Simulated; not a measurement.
# RbHgN3O6, r2SCAN: a self-consistent calculation at fixed positions

Program: an electronic-structure code (development build), plane waves with its own PAW datasets. The cell is disordered. It was generated, and needn't be a real material.

## Input

Lengths are in Å, energies in eV and positions fractional. Keys for the starting density, mixing and convergence are left out.

```yaml
crystal:
  lattice:
    - [5.359246, -0.266178, 0.110415]
    - [0.029115, 5.413523, 0.055048]
    - [0.454576, -0.77391, 5.844714]
  atoms:
    - { symbol: Rb, position: [0.882207, 0.450641, 0.093381] }
    - { symbol: Hg, position: [0.674398, 0.753161, 0.64335] }
    - { symbol: "N", position: [0.806862, 0.195641, 0.597741] }
    - { symbol: "N", position: [0.401156, 0.258359, 0.855404] }
    - { symbol: "N", position: [0.068237, 0.958773, 0.78213] }
    - { symbol: O, position: [0.358403, 0.544842, 0.348741] }
    - { symbol: O, position: [0.326525, 0.804374, 0.948036] }
    - { symbol: O, position: [0.258389, 0.538196, 0.679196] }
    - { symbol: O, position: [0.573702, 0.961032, 0.158116] }
    - { symbol: O, position: [0.458821, 0.257189, 0.508067] }
    - { symbol: O, position: [0.127522, 0.98247, 0.218325] }
kpoints:
  mp_grid: { grid: [4, 4, 3], shift: [0.5, 0.5, 0.5] }
magnetization:
  spin_polarized: false
scf:
  occupations: { method: gaussian, width: 0.0178 }
  lower_state_search: "off"
hamiltonian:
  pseudopotentials: { kind: paw }
  xc: r2scan
basis:
  ecutwfc: 500
```

## Result

- Free energy: -21630.4540 eV per cell, -1966.4049 eV per atom (its zero depends on the PAW datasets)
- Energy extrapolated to zero smearing: -21630.4525 eV per cell
- Valence electrons: 80
- k-points at the start of the run: 24
- Spin: not polarised

Electrons near each atom are the smooth valence density's integral over a sphere (radii in Å: Rb 1.40, Hg 1.40, N 1.02, O 0.95). The spheres may overlap, only waves up to 11 Å⁻¹ are summed, and the values aren't ionic charges.

| Atom | Electrons |
|---|---|
| Rb 1 | 7.46 |
| Hg 2 | 18.27 |
| N 3 | 4.13 |
| N 4 | 4.04 |
| N 5 | 4.09 |
| O 6 | 5.20 |
| O 7 | 5.21 |
| O 8 | 5.22 |
| O 9 | 5.17 |
| O 10 | 5.17 |
| O 11 | 5.14 |

Long-wave Fourier components of the smooth valence density, as its integral over the cell times exp(-iG·r), in electrons:

| h k l | d, Å | Re | Im |
|---|---|---|---|
| 0 0 1 | 5.841 | -6.64 | 12.3 |
| 0 1 0 | 5.372 | 1.17 | 11.9 |
| 1 0 0 | 5.335 | -13.2 | 2.03 |
| 0 1 -1 | 4.206 | 13.5 | 0.07 |
| 1 0 1 | 4.149 | 2.18 | -12.1 |
| 1 -1 0 | 3.847 | 7.22 | 6.58 |
| 1 0 -1 | 3.758 | 13.7 | -3.51 |
| 0 1 1 | 3.743 | -2.73 | -2.57 |
| 1 1 0 | 3.726 | -3.66 | -2.00 |
| 1 -1 1 | 3.470 | -19.8 | 3.05 |
| 1 1 -1 | 3.158 | 3.79 | -3.69 |
| 1 1 1 | 3.125 | -0.38 | -13.2 |
| 1 -1 -1 | 3.006 | -8.92 | -17.2 |
| 0 0 2 | 2.921 | -6.01 | -16.9 |

This state isn't known to be the ground state.
